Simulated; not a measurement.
# Er4Rh8, PBE: a self-consistent calculation at fixed positions

Program: an electronic-structure code (development build), plane waves with its own PAW datasets. The cell is strained, with displaced atoms. It was generated, and needn't be a real material.

## Input

Lengths are in Å, energies in eV and positions fractional. Keys for the starting density, mixing and convergence are left out.

```yaml
crystal:
  lattice:
    - [-3.67097, 0.02792, 3.689147]
    - [3.720747, 0.026116, 3.738923]
    - [-0.001804, 7.434793, 0.054036]
  atoms:
    - { symbol: Er, position: [0.015389, 0.015555, 0.010185] }
    - { symbol: Er, position: [0.493603, 0.501828, 0.515101] }
    - { symbol: Er, position: [0.985265, 0.514773, 0.260637] }
    - { symbol: Er, position: [0.460557, 0.977503, 0.7617] }
    - { symbol: Rh, position: [0.994123, 0.251847, 0.626169] }
    - { symbol: Rh, position: [0.50339, 0.76201, 0.135913] }
    - { symbol: Rh, position: [0.248764, 0.490279, 0.857853] }
    - { symbol: Rh, position: [0.772239, 0.017374, 0.381235] }
    - { symbol: Rh, position: [0.230182, 0.995484, 0.360649] }
    - { symbol: Rh, position: [0.755056, 0.504621, 0.881578] }
    - { symbol: Rh, position: [0.02226, 0.745744, 0.625582] }
    - { symbol: Rh, position: [0.500768, 0.234503, 0.12443] }
kpoints:
  mp_grid: { grid: [4, 4, 3], shift: [0.5, 0.0, 0.5] }
magnetization:
  spin_polarized: false
scf:
  occupations: { method: fermi_dirac }
  lower_state_search: "off"
hamiltonian:
  pseudopotentials: { kind: paw }
  xc: pbe
basis:
  ecutwfc: 420
```

## Result

- Free energy: -99573.5153 eV per cell, -8297.7929 eV per atom (its zero depends on the PAW datasets)
- Energy extrapolated to zero smearing: -99572.3081 eV per cell
- Valence electrons: 224
- k-points at the start of the run: 24
- Spin: not polarised

Electrons near each atom are the smooth valence density's integral over a sphere (radii in Å: Er 1.40, Rh 1.40). The spheres may overlap, only waves up to 11 Å⁻¹ are summed, and the values aren't ionic charges.

| Atom | Electrons |
|---|---|
| Er 1 | 20.17 |
| Er 2 | 20.14 |
| Er 3 | 20.14 |
| Er 4 | 20.17 |
| Rh 5 | 16.50 |
| Rh 6 | 16.44 |
| Rh 7 | 16.52 |
| Rh 8 | 16.53 |
| Rh 9 | 16.58 |
| Rh 10 | 16.41 |
| Rh 11 | 16.54 |
| Rh 12 | 16.45 |

Long-wave Fourier components of the smooth valence density, as the integral over the cell of the density times exp(-iG·r), in electrons:

| h k l | d, Å | Re | Im |
|---|---|---|---|
| 0 0 1 | 7.434 | -0.62 | 0.20 |
| 0 1 0 | 5.274 | 1.68 | 1.17 |
| 1 0 0 | 5.204 | 4.65 | -6.58 |
| 0 1 1 | 4.322 | 1.99 | -11.0 |
| 1 0 1 | 4.285 | 0.48 | -0.69 |
| 0 1 -1 | 4.282 | 3.15 | 7.08 |
| 1 0 -1 | 4.242 | -14.0 | 0.78 |
| 0 0 2 | 3.717 | -4.91 | -1.06 |
| 1 1 0 | 3.713 | 3.65 | -9.26 |
| 1 -1 0 | 3.696 | -2.05 | -3.66 |
| 1 1 1 | 3.342 | -4.37 | -5.43 |
| 1 -1 1 | 3.310 | -3.12 | -4.54 |
| 1 -1 -1 | 3.308 | 2.80 | -2.97 |
| 1 1 -1 | 3.303 | -9.93 | -5.41 |

This state isn't known to be the ground state. Spin polarisation was switched off, and a magnetic state may lie much lower.
